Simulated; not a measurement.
# Si2La2Ru2, r2SCAN: a self-consistent calculation at fixed positions

Program: an electronic-structure code (development build), plane waves with its own PAW datasets. The cell matches entry 1536459 of the Crystallography Open Database, at 0.995 times its volume per atom.

## Input

Lengths are in Å, energies in eV and positions fractional. Keys for the starting density, mixing and convergence are left out.

```yaml
crystal:
  lattice:
    - [4.20413085, 0.0, 0.0]
    - [0.0, 4.20413085, 0.0]
    - [0.0, 0.0, 7.06645409]
  atoms:
    - { symbol: Si, position: [0.25, 0.25, 0.175] }
    - { symbol: Si, position: [0.75, 0.75, 0.825] }
    - { symbol: La, position: [0.25, 0.25, 0.679] }
    - { symbol: La, position: [0.75, 0.75, 0.321] }
    - { symbol: Ru, position: [0.75, 0.25, 0.0] }
    - { symbol: Ru, position: [0.25, 0.75, 0.0] }
kpoints:
  mp_grid: { grid: [4, 4, 3], shift: [0.0, 0.0, 0.0] }
magnetization:
  spin_polarized: false
scf:
  occupations: { method: tetrahedron }
  lower_state_search: "off"
hamiltonian:
  pseudopotentials: { kind: paw }
  xc: r2scan
basis:
  ecutwfc: 500
```

## Result

- Free energy: -25593.8912 eV per cell, -4265.6485 eV per atom (its zero depends on the PAW datasets)
- Valence electrons: 62
- k-points at the start of the run: 12
- Spin: not polarised

Electrons near each atom are the smooth valence density's integral over a sphere (radii in Å: Si 1.40, La 1.40, Ru 1.40). The spheres may overlap, only waves up to 11 Å⁻¹ are summed, and the values aren't ionic charges.

| Atom | Electrons |
|---|---|
| Si 1 | 3.78 |
| Si 2 | 3.78 |
| La 3 | 8.28 |
| La 4 | 8.28 |
| Ru 5 | 15.46 |
| Ru 6 | 15.46 |

Long-wave Fourier components of the smooth valence density, as its integral over the cell times exp(-iG·r), in electrons:

| h k l | d, Å | Re | Im |
|---|---|---|---|
| 0 0 1 | 7.066 | 24.5 | 0.00 |
| 0 1 1 | 3.613 | 6.48 | 0.00 |
| 0 1 -1 | 3.613 | -6.48 | 0.00 |
| 1 0 1 | 3.613 | 6.48 | 0.00 |
| 1 0 -1 | 3.613 | -6.48 | 0.00 |
| 0 0 2 | 3.533 | 13.5 | 0.00 |
| 1 1 0 | 2.973 | 9.22 | 0.00 |
| 1 -1 0 | 2.973 | -9.22 | 0.00 |
| 1 1 1 | 2.740 | 20.0 | 0.00 |
| 1 1 -1 | 2.740 | 20.0 | 0.00 |
| 1 -1 1 | 2.740 | -20.0 | 0.00 |
| 1 -1 -1 | 2.740 | -20.0 | 0.00 |
| 0 1 2 | 2.705 | -6.22 | 0.00 |
| 0 1 -2 | 2.705 | 6.22 | 0.00 |

This state isn't known to be the ground state.
